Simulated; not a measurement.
# BaTe, PBE: a self-consistent calculation at fixed positions

Program: an electronic-structure code (development build), plane waves with its own PAW datasets. The cell matches entry 9008602 of the Crystallography Open Database, at 1.032 times its volume per atom.

## Input

Lengths are in Å, energies in eV and positions fractional. Keys for the starting density, mixing and convergence are left out.

```yaml
crystal:
  lattice:
    - [0.0, 3.529313, 3.529313]
    - [3.529313, 0.0, 3.529313]
    - [3.529313, 3.529313, 0.0]
  atoms:
    - { symbol: Ba, position: [0.0, 0.0, 0.0] }
    - { symbol: Te, position: [0.5, 0.5, 0.5] }
kpoints:
  mp_grid: { grid: [5, 5, 5], shift: [0.0, 0.0, 0.0] }
magnetization:
  spin_polarized: false
scf:
  occupations: { method: fermi_dirac }
  lower_state_search: "off"
hamiltonian:
  pseudopotentials: { kind: paw }
  xc: pbe
basis:
  ecutwfc: 420
```

## Result

- Free energy: -12933.1364 eV per cell, -6466.5682 eV per atom (its zero depends on the PAW datasets)
- Energy extrapolated to zero smearing: -12933.1364 eV per cell
- Valence electrons: 26
- k-points at the start of the run: 10
- Spin: not polarised

Electrons near each atom are the smooth valence density's integral over a sphere (radii in Å: Ba 1.40, Te 1.40). The spheres may overlap, only waves up to 11 Å⁻¹ are summed, and the values aren't ionic charges.

| Atom | Electrons |
|---|---|
| Ba 1 | 7.33 |
| Te 2 | 14.19 |

Long-wave Fourier components of the smooth valence density, as its integral over the cell times exp(-iG·r), in electrons:

| h k l | d, Å | Re | Im |
|---|---|---|---|
| 0 0 1 | 4.075 | -6.57 | 0.00 |
| 0 1 0 | 4.075 | -6.57 | 0.00 |
| 1 0 0 | 4.075 | -6.57 | 0.00 |
| 1 1 1 | 4.075 | -6.57 | 0.00 |
| 0 1 1 | 3.529 | 15.2 | 0.00 |
| 1 0 1 | 3.529 | 15.2 | 0.00 |
| 1 1 0 | 3.529 | 15.2 | 0.00 |
| 0 1 -1 | 2.496 | 10.0 | 0.00 |
| 1 0 -1 | 2.496 | 10.0 | 0.00 |
| 1 1 2 | 2.496 | 10.0 | 0.00 |
| 1 2 1 | 2.496 | 10.0 | 0.00 |
| 1 -1 0 | 2.496 | 10.0 | 0.00 |
| 2 1 1 | 2.496 | 10.0 | 0.00 |
| 0 1 2 | 2.128 | -5.06 | 0.00 |

This state isn't known to be the ground state.
